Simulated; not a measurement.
# AlOH3, PBE: a self-consistent calculation at fixed positions

Program: an electronic-structure code (development build), plane waves with its own PAW datasets. The system is an isolated atom, molecule or cluster in a periodic box.

## Input

Lengths are in Å, energies in eV and positions fractional. Keys for the starting density, mixing and convergence are left out.

```yaml
crystal:
  lattice:
    - [12.280807, 0.0, 0.0]
    - [0.0, 10.300348, 0.0]
    - [0.0, 0.0, 11.399175]
  atoms:
    - { symbol: Al, position: [0.567434329, 0.473429861, 0.502809792] }
    - { symbol: O, position: [0.422405527, 0.441297977, 0.543173725] }
    - { symbol: H, position: [0.632627764, 0.561992675, 0.604214527] }
    - { symbol: H, position: [0.610905693, 0.438007325, 0.395785473] }
    - { symbol: H, position: [0.367372236, 0.521801315, 0.556185615] }
kpoints:
  mp_grid: { grid: [1, 1, 1], shift: [0.0, 0.0, 0.0] }
magnetization:
  spin_polarized: false
scf:
  occupations: { method: fermi_dirac }
  lower_state_search: "off"
hamiltonian:
  pseudopotentials: { kind: paw }
  xc: pbe
basis:
  ecutwfc: 420
```

## Result

- Free energy: -1151.3177 eV per cell, -230.2635 eV per atom (its zero depends on the PAW datasets)
- Energy extrapolated to zero smearing: -1151.3177 eV per cell
- Valence electrons: 12
- k-points at the start of the run: 1
- Spin: not polarised

Electrons near each atom are the smooth valence density's integral over a sphere (radii in Å: Al 1.40, O 0.95, H 0.66). The spheres may overlap, only waves up to 11 Å⁻¹ are summed, and the values aren't ionic charges.

| Atom | Electrons |
|---|---|
| Al 1 | 2.57 |
| O 2 | 5.71 |
| H 3 | 0.65 |
| H 4 | 0.77 |
| H 5 | 0.80 |

Long-wave Fourier components of the smooth valence density, as its integral over the cell times exp(-iG·r), in electrons:

| h k l | d, Å | Re | Im |
|---|---|---|---|
| 1 0 0 | 12.281 | -9.72 | -1.08 |
| 0 0 1 | 11.399 | -10.7 | 2.01 |
| 0 1 0 | 10.300 | -10.8 | -2.51 |
| 1 0 1 | 8.355 | 9.60 | -0.33 |
| 1 0 -1 | 8.355 | 7.85 | 2.93 |
| 1 1 0 | 7.892 | 7.78 | 3.23 |
| 1 -1 0 | 7.892 | 9.71 | -1.18 |
| 0 1 1 | 7.643 | 9.65 | 0.50 |
| 0 1 -1 | 7.643 | 9.62 | 4.16 |
| 1 1 1 | 6.489 | -7.84 | -2.40 |
| 1 1 -1 | 6.489 | -6.06 | -4.12 |
| 1 -1 1 | 6.489 | -9.45 | 2.93 |
| 1 -1 -1 | 6.489 | -8.07 | -1.28 |
| 2 0 0 | 6.140 | 4.40 | 2.37 |

This state isn't known to be the ground state.
